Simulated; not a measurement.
# As2Hg2CuO8, PBE: a self-consistent calculation at fixed positions

Program: an electronic-structure code (development build), plane waves with its own PAW datasets. The cell is a known structure type with other elements put in, then strained and with its atoms displaced. It was generated, and needn't be a real material.

## Input

Lengths are in Å, energies in eV and positions fractional. Keys for the starting density, mixing and convergence are left out.

```yaml
crystal:
  lattice:
    - [5.209905, -0.008612, 0.00017]
    - [0.37823, 6.878771, -0.025371]
    - [-2.037768, -1.781617, 4.682617]
  atoms:
    - { symbol: As, position: [0.849592, 0.274185, 0.117677] }
    - { symbol: As, position: [0.156279, 0.705821, 0.858342] }
    - { symbol: Hg, position: [0.216093, 0.18776, 0.736905] }
    - { symbol: Hg, position: [0.793919, 0.805543, 0.256799] }
    - { symbol: Cu, position: [0.525455, 0.50674, 0.518011] }
    - { symbol: O, position: [0.622432, 0.16178, 0.803498] }
    - { symbol: O, position: [0.372833, 0.845926, 0.194258] }
    - { symbol: O, position: [0.161054, 0.317531, 0.122612] }
    - { symbol: O, position: [0.816252, 0.656195, 0.860156] }
    - { symbol: O, position: [0.750962, 0.507176, 0.292217] }
    - { symbol: O, position: [0.262145, 0.490722, 0.69849] }
    - { symbol: O, position: [0.894145, 0.121385, 0.34661] }
    - { symbol: O, position: [0.103409, 0.887841, 0.691794] }
kpoints:
  mp_grid: { grid: [4, 3, 4], shift: [0.0, 0.5, 0.5] }
magnetization:
  spin_polarized: false
scf:
  occupations: { method: fermi_dirac }
  lower_state_search: "off"
hamiltonian:
  pseudopotentials: { kind: paw }
  xc: pbe
basis:
  ecutwfc: 420
```

## Result

- Free energy: -48490.9528 eV per cell, -3730.0733 eV per atom (its zero depends on the PAW datasets)
- Energy extrapolated to zero smearing: -48490.8911 eV per cell
- Valence electrons: 137
- k-points at the start of the run: 24
- Spin: not polarised

Electrons near each atom are the smooth valence density's integral over a sphere (radii in Å: As 1.40, Hg 1.40, Cu 1.40, O 0.95). The spheres may overlap, only waves up to 11 Å⁻¹ are summed, and the values aren't ionic charges.

| Atom | Electrons |
|---|---|
| As 1 | 16.85 |
| As 2 | 16.57 |
| Hg 3 | 19.02 |
| Hg 4 | 18.88 |
| Cu 5 | 18.76 |
| O 6 | 5.90 |
| O 7 | 5.75 |
| O 8 | 5.83 |
| O 9 | 5.74 |
| O 10 | 5.80 |
| O 11 | 5.88 |
| O 12 | 5.74 |
| O 13 | 5.79 |

Long-wave Fourier components of the smooth valence density, as its integral over the cell times exp(-iG·r), in electrons:

| h k l | d, Å | Re | Im |
|---|---|---|---|
| 0 1 0 | 6.419 | -12.5 | -0.25 |
| 1 0 0 | 4.807 | 10.8 | 2.46 |
| 0 0 1 | 4.676 | 0.76 | 3.99 |
| 0 1 -1 | 4.660 | 1.65 | 1.44 |
| 1 0 -1 | 4.265 | -23.6 | 0.90 |
| 1 1 -1 | 4.041 | -0.03 | -0.75 |
| 1 -1 0 | 4.029 | 22.9 | -2.19 |
| 1 1 0 | 3.689 | 8.72 | -4.02 |
| 0 1 1 | 3.262 | 16.1 | -3.75 |
| 0 2 -1 | 3.246 | -62.8 | -1.72 |
| 0 2 0 | 3.210 | -21.3 | -4.91 |
| 1 -1 -1 | 3.206 | -45.3 | 1.26 |
| 1 2 -1 | 2.936 | 22.2 | -2.17 |
| 1 -1 1 | 2.918 | -13.4 | 3.17 |

This state isn't known to be the ground state.
